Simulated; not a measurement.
# Mo2F4, PBEsol with spin-orbit coupling: a self-consistent calculation at fixed positions

Program: an electronic-structure code (development build), plane waves with its own PAW datasets. The cell is a known structure type with other elements put in, at an estimated volume. It was generated, and needn't be a real material.

## Input

Lengths are in Å, energies in eV and positions fractional. Keys for the starting density, mixing and convergence are left out.

```yaml
crystal:
  lattice:
    - [5.363434, 0.0, 0.0]
    - [0.0, 5.363434, 0.0]
    - [0.0, 0.0, 3.113188]
  atoms:
    - { symbol: Mo, position: [0.0, 0.0, 0.0], spin: 2, spin_axis: [-0.34975, 0.16753, -0.92174] }
    - { symbol: Mo, position: [0.5, 0.5, 0.5], spin: 2, spin_axis: [-0.34975, 0.16753, -0.92174] }
    - { symbol: F, position: [0.3018, 0.3018, 0.0] }
    - { symbol: F, position: [0.1982, 0.8018, 0.5] }
    - { symbol: F, position: [0.6982, 0.6982, 0.0] }
    - { symbol: F, position: [0.8018, 0.1982, 0.5] }
kpoints:
  mp_grid: { grid: [4, 4, 6], shift: [0.5, 0.5, 0.5] }
magnetization:
  noncollinear: true
  spin_orbit: true
scf:
  occupations: { method: methfessel_paxton, width: 0.1553 }
hamiltonian:
  pseudopotentials: { kind: paw_fr }
  xc: pbesol
basis:
  ecutwfc: 420
```

## Result

- Free energy: -12994.4241 eV per cell, -2165.7373 eV per atom (its zero depends on the PAW datasets)
- Energy extrapolated to zero smearing: -12994.4267 eV per cell
- Valence electrons: 56
- k-points at the start of the run: 48
- Spin: spinor wavefunctions
- Total spin moment of the cell: about (0.0, 0.0, -2.9) μB

Electrons near each atom are the smooth valence density's integral over a sphere (radii in Å: Mo 1.40, F 0.96). The spheres may overlap, only waves up to 11 Å⁻¹ are summed, and the values aren't ionic charges. The spin moments are the program's own, under a smooth weight round each atom that overlaps its neighbours', so an atom can show some of a neighbour's spin and they needn't add up to the total.

| Atom | Electrons | Spin moment (x, y, z), μB |
|---|---|---|
| Mo 1 | 12.45 | -0.01, 0.01, -0.99 |
| Mo 2 | 12.45 | -0.01, 0.00, -0.99 |
| F 3 | 6.70 | 0.00, 0.00, -0.14 |
| F 4 | 6.70 | 0.00, 0.00, -0.14 |
| F 5 | 6.70 | 0.00, 0.00, -0.14 |
| F 6 | 6.70 | 0.00, 0.00, -0.14 |

Long-wave Fourier components of the smooth valence density, as its integral over the cell times exp(-iG·r), in electrons:

| h k l | d, Å | Re | Im |
|---|---|---|---|
| 1 1 0 | 3.792 | 21.2 | 0.00 |
| 1 -1 0 | 3.792 | 21.2 | 0.00 |
| 0 1 1 | 2.692 | 7.08 | 0.00 |
| 0 1 -1 | 2.692 | 7.08 | 0.00 |
| 1 0 1 | 2.692 | 7.08 | 0.00 |
| 1 0 -1 | 2.692 | 7.08 | 0.00 |
| 0 2 0 | 2.682 | -2.32 | 0.00 |
| 2 0 0 | 2.682 | -2.32 | 0.00 |
| 1 1 1 | 2.406 | -16.8 | 0.00 |
| 1 1 -1 | 2.406 | -16.8 | 0.00 |
| 1 -1 1 | 2.406 | 16.8 | 0.00 |
| 1 -1 -1 | 2.406 | 16.8 | 0.00 |
| 1 2 0 | 2.399 | 10.6 | 0.00 |
| 1 -2 0 | 2.399 | -10.6 | 0.00 |

This state isn't known to be the ground state.
